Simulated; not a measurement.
# Pr3InAs, PBE: a self-consistent calculation at fixed positions

Program: an electronic-structure code (development build), plane waves with its own PAW datasets. The cell is disordered. It was generated, and needn't be a real material.

## Input

Lengths are in Å, energies in eV and positions fractional. Keys for the starting density, mixing and convergence are left out.

```yaml
crystal:
  lattice:
    - [6.198405, 0.048702, -2.169673]
    - [-0.870516, 4.825055, 0.487754]
    - [0.339798, 0.870504, 5.132137]
  atoms:
    - { symbol: Pr, position: [0.84923, 0.686653, 0.027724] }
    - { symbol: Pr, position: [0.004045, 0.321549, 0.653978] }
    - { symbol: Pr, position: [0.35535, 0.854409, 0.902486] }
    - { symbol: In, position: [0.502744, 0.587659, 0.513756] }
    - { symbol: As, position: [0.571969, 0.183792, 0.321391] }
kpoints:
  mp_grid: { grid: [3, 4, 4], shift: [0.5, 0.0, 0.0] }
magnetization:
  spin_polarized: false
scf:
  occupations: { method: fermi_dirac }
  lower_state_search: "off"
hamiltonian:
  pseudopotentials: { kind: paw }
  xc: pbe
basis:
  ecutwfc: 420
```

## Result

- Free energy: -31256.1185 eV per cell, -6251.2237 eV per atom (its zero depends on the PAW datasets)
- Energy extrapolated to zero smearing: -31255.4937 eV per cell
- Valence electrons: 67
- k-points at the start of the run: 26
- Spin: not polarised

Electrons near each atom are the smooth valence density's integral over a sphere (radii in Å: Pr 1.40, In 1.40, As 1.40). The spheres may overlap, only waves up to 11 Å⁻¹ are summed, and the values aren't ionic charges.

| Atom | Electrons |
|---|---|
| Pr 1 | 10.52 |
| Pr 2 | 10.52 |
| Pr 3 | 10.53 |
| In 4 | 11.62 |
| As 5 | 14.06 |

Long-wave Fourier components of the smooth valence density, as its integral over the cell times exp(-iG·r), in electrons:

| h k l | d, Å | Re | Im |
|---|---|---|---|
| 1 0 0 | 6.279 | -13.3 | 6.09 |
| 0 0 1 | 4.922 | -4.53 | 0.62 |
| 0 1 0 | 4.728 | -5.51 | 1.13 |
| 1 0 -1 | 4.383 | 0.42 | -13.3 |
| 1 -1 0 | 4.050 | -7.95 | -2.42 |
| 0 1 1 | 3.836 | 1.69 | 10.8 |
| 1 -1 -1 | 3.791 | 9.28 | -12.6 |
| 1 1 0 | 3.552 | -0.40 | -4.83 |
| 1 0 1 | 3.508 | 17.9 | 9.63 |
| 2 0 0 | 3.139 | 16.9 | 2.59 |
| 0 1 -1 | 3.100 | 13.4 | 16.1 |
| 2 0 -1 | 2.968 | -7.00 | 13.9 |
| 1 1 1 | 2.922 | 7.25 | -0.78 |
| 2 -1 -1 | 2.864 | 14.9 | 12.6 |

This state isn't known to be the ground state.
